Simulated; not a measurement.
# Pd2InDy, PBE +U with spin-orbit coupling: a self-consistent calculation at fixed positions

Program: an electronic-structure code (development build), plane waves with its own PAW datasets. The cell matches entry 1524285 of the Crystallography Open Database, at 0.981 times its volume per atom.

## Input

Lengths are in Å, energies in eV and positions fractional. Keys for the starting density, mixing and convergence are left out.

```yaml
crystal:
  lattice:
    - [0.0, 3.338743, 3.338743]
    - [3.338743, 0.0, 3.338743]
    - [3.338743, 3.338743, 0.0]
  atoms:
    - { symbol: Pd, position: [0.25, 0.25, 0.25] }
    - { symbol: Pd, position: [0.75, 0.75, 0.75] }
    - { symbol: In, position: [0.0, 0.0, 0.0] }
    - { symbol: Dy, position: [0.5, 0.5, 0.5] }
kpoints:
  mp_grid: { grid: [5, 5, 5], shift: [0.0, 0.0, 0.0] }
magnetization:
  noncollinear: true
  spin_orbit: true
scf:
  occupations: { method: fermi_dirac, width: 0.0206 }
hamiltonian:
  pseudopotentials: { kind: paw_fr }
  xc: pbe
  hubbard:
    projectors: all-electron-ortho-atomic
    sites: [{ species: Pd, l: d, u_eff: 1.84 }]
basis:
  ecutwfc: 420
```

## Result

- Free energy: -30165.7976 eV per cell, -7541.4494 eV per atom (its zero depends on the PAW datasets)
- Energy extrapolated to zero smearing: -30165.7700 eV per cell
- Valence electrons: 69
- k-points at the start of the run: 10
- Spin: spinor wavefunctions, with every site's spin moment under 0.01 μB

Electrons near each atom are the smooth valence density's integral over a sphere (radii in Å: Pd 1.40, In 1.40, Dy 1.40). The spheres may overlap, only waves up to 11 Å⁻¹ are summed, and the values aren't ionic charges.

| Atom | Electrons |
|---|---|
| Pd 1 | 17.38 |
| Pd 2 | 17.38 |
| In 3 | 11.56 |
| Dy 4 | 17.99 |

Eigenvalues of the Hubbard occupation matrices (spin and orbital together):

- Pd 1 4d: 0.93 0.93 0.93 0.93 0.94 0.94 0.95 0.95 0.95 0.95
- Pd 2 4d: 0.93 0.93 0.93 0.93 0.94 0.94 0.95 0.95 0.95 0.95

Long-wave Fourier components of the smooth valence density, as the integral over the cell of the density times exp(-iG·r), in electrons:

| h k l | d, Å | Re | Im |
|---|---|---|---|
| 0 0 1 | 3.855 | -5.61 | 0.00 |
| 0 1 0 | 3.855 | -5.61 | 0.00 |
| 1 0 0 | 3.855 | -5.61 | 0.00 |
| 1 1 1 | 3.855 | -5.61 | 0.00 |
| 0 1 1 | 3.339 | -3.49 | 0.00 |
| 1 0 1 | 3.339 | -3.49 | 0.00 |
| 1 1 0 | 3.339 | -3.49 | 0.00 |
| 1 2 1 | 2.361 | 34.7 | 0.00 |
| 2 1 1 | 2.361 | 34.7 | 0.00 |
| 0 1 -1 | 2.361 | 34.7 | 0.00 |
| 1 0 -1 | 2.361 | 34.7 | 0.00 |
| 1 1 2 | 2.361 | 34.7 | 0.00 |
| 1 -1 0 | 2.361 | 34.7 | 0.00 |
| 1 1 -1 | 2.013 | -3.93 | 0.00 |

A later search on this cell and these settings reached a state 745 meV per atom lower, so the state above isn't the ground state. An open f shell has many self-consistent states, and a run often ends in a higher one.
